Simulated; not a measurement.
# O8Pr4Tm2F, a composed functional: a self-consistent calculation at fixed positions

Program: an electronic-structure code (development build), plane waves with its own PAW datasets. The cell is a crystal's, with a point defect. It was generated, and needn't be a real material.

## Input

Lengths are in Å, energies in eV and positions fractional. Keys for the starting density, mixing and convergence are left out.

```yaml
crystal:
  lattice:
    - [6.128489, 0.013314, -0.014281]
    - [0.022351, 10.069157, 0.090846]
    - [-0.008371, 0.03172, 3.561992]
  atoms:
    - { symbol: O, position: [0.374002, 0.306505, 0.002421] }
    - { symbol: O, position: [0.649252, 0.687138, 0.045336] }
    - { symbol: O, position: [0.86205, 0.184008, 0.012388] }
    - { symbol: O, position: [0.14769, 0.809487, 0.971469] }
    - { symbol: Pr, position: [0.074624, 0.321981, 0.471598] }
    - { symbol: Pr, position: [0.940504, 0.674673, 0.503704] }
    - { symbol: Pr, position: [0.550246, 0.182537, 0.509365] }
    - { symbol: Pr, position: [0.442814, 0.811089, 0.472887] }
    - { symbol: Tm, position: [0.00543, 0.004032, 0.988119] }
    - { symbol: Tm, position: [0.511808, 0.500951, 0.041383] }
    - { symbol: O, position: [0.242401, 0.035674, 0.479656] }
    - { symbol: O, position: [0.7674, 0.94791, 0.476935] }
    - { symbol: O, position: [0.719163, 0.458734, 0.521113] }
    - { symbol: O, position: [0.28629, 0.55273, 0.512627] }
    - { symbol: F, position: [0.76782, 0.304457, 0.049088] }
kpoints:
  mp_grid: { grid: [3, 2, 5], shift: [0.0, 0.5, 0.0] }
magnetization:
  spin_polarized: false
scf:
  occupations: { method: gaussian, width: 0.0982 }
  lower_state_search: "off"
hamiltonian:
  pseudopotentials: { kind: paw }
  xc:
    exchange: { pbe: { weight: 1.0, kappa: 0.498, mu: 0.1679 } }
    correlation: pbesol
basis:
  ecutwfc: 420
```

## Result

- Free energy: -58555.5864 eV per cell, -3903.7058 eV per atom (its zero depends on the PAW datasets)
- Energy extrapolated to zero smearing: -58555.3963 eV per cell
- Valence electrons: 153
- k-points at the start of the run: 15
- Spin: not polarised

Electrons near each atom are the smooth valence density's integral over a sphere (radii in Å: O 0.95, Pr 1.40, Tm 1.40, F 0.96). The spheres may overlap, only waves up to 11 Å⁻¹ are summed, and the values aren't ionic charges.

| Atom | Electrons |
|---|---|
| O 1 | 5.68 |
| O 2 | 5.70 |
| O 3 | 5.96 |
| O 4 | 5.65 |
| Pr 5 | 10.51 |
| Pr 6 | 10.44 |
| Pr 7 | 10.54 |
| Pr 8 | 10.45 |
| Tm 9 | 21.29 |
| Tm 10 | 21.39 |
| O 11 | 5.61 |
| O 12 | 5.58 |
| O 13 | 5.65 |
| O 14 | 5.61 |
| F 15 | 6.98 |

Long-wave Fourier components of the smooth valence density, as its integral over the cell times exp(-iG·r), in electrons:

| h k l | d, Å | Re | Im |
|---|---|---|---|
| 0 1 0 | 10.068 | -3.33 | -5.69 |
| 1 0 0 | 6.128 | -1.74 | 6.22 |
| 1 1 0 | 5.245 | 37.9 | -5.15 |
| 1 -1 0 | 5.224 | 28.0 | -4.12 |
| 0 2 0 | 5.034 | 13.2 | 1.79 |
| 1 2 0 | 3.898 | 5.26 | -2.91 |
| 1 -2 0 | 3.881 | -4.34 | -2.46 |
| 0 0 1 | 3.562 | 11.3 | -8.00 |
| 0 1 1 | 3.377 | -1.59 | -1.44 |
| 0 3 0 | 3.356 | 5.68 | 3.10 |
| 0 1 -1 | 3.339 | 0.75 | -11.0 |
| 1 0 -1 | 3.086 | -0.31 | 0.63 |
| 1 0 1 | 3.073 | 5.18 | 12.1 |
| 2 0 0 | 3.064 | 22.3 | -1.63 |

This state isn't known to be the ground state.
